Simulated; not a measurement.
# KCa, r2SCAN: a self-consistent calculation at fixed positions

Program: an electronic-structure code (development build), plane waves with its own PAW datasets. The cell is a known structure type with other elements put in, at an estimated volume. It was generated, and needn't be a real material.

## Input

Lengths are in Å, energies in eV and positions fractional. Keys for the starting density, mixing and convergence are left out.

```yaml
crystal:
  lattice:
    - [0.0, 3.227435, 3.227435]
    - [3.227435, 0.0, 3.227435]
    - [3.227435, 3.227435, 0.0]
  atoms:
    - { symbol: K, position: [0.0, 0.0, 0.0] }
    - { symbol: Ca, position: [0.5, 0.5, 0.5] }
kpoints:
  mp_grid: { grid: [5, 5, 5], shift: [0.0, 0.0, 0.0] }
magnetization:
  spin_polarized: false
scf:
  occupations: { method: fermi_dirac, width: 0.1217 }
  lower_state_search: "off"
hamiltonian:
  pseudopotentials: { kind: paw }
  xc: r2scan
basis:
  ecutwfc: 500
```

## Result

- Free energy: -3362.3424 eV per cell, -1681.1712 eV per atom (its zero depends on the PAW datasets)
- Energy extrapolated to zero smearing: -3362.2846 eV per cell
- Valence electrons: 19
- k-points at the start of the run: 10
- Spin: not polarised

Electrons near each atom are the smooth valence density's integral over a sphere (radii in Å: K 1.40, Ca 1.40). The spheres may overlap, only waves up to 11 Å⁻¹ are summed, and the values aren't ionic charges.

| Atom | Electrons |
|---|---|
| K 1 | 7.96 |
| Ca 2 | 8.40 |

Long-wave Fourier components of the smooth valence density, as its integral over the cell times exp(-iG·r), in electrons:

| h k l | d, Å | Re | Im |
|---|---|---|---|
| 0 0 1 | 3.727 | -0.58 | 0.00 |
| 0 1 0 | 3.727 | -0.58 | 0.00 |
| 1 0 0 | 3.727 | -0.58 | 0.00 |
| 1 1 1 | 3.727 | -0.58 | 0.00 |
| 0 1 1 | 3.227 | 11.0 | 0.00 |
| 1 0 1 | 3.227 | 11.0 | 0.00 |
| 1 1 0 | 3.227 | 11.0 | 0.00 |
| 0 1 -1 | 2.282 | 8.06 | 0.00 |
| 1 0 -1 | 2.282 | 8.06 | 0.00 |
| 1 1 2 | 2.282 | 8.06 | 0.00 |
| 1 2 1 | 2.282 | 8.06 | 0.00 |
| 1 -1 0 | 2.282 | 8.06 | 0.00 |
| 2 1 1 | 2.282 | 8.06 | 0.00 |
| 0 1 2 | 1.946 | -0.66 | 0.00 |

This state isn't known to be the ground state.
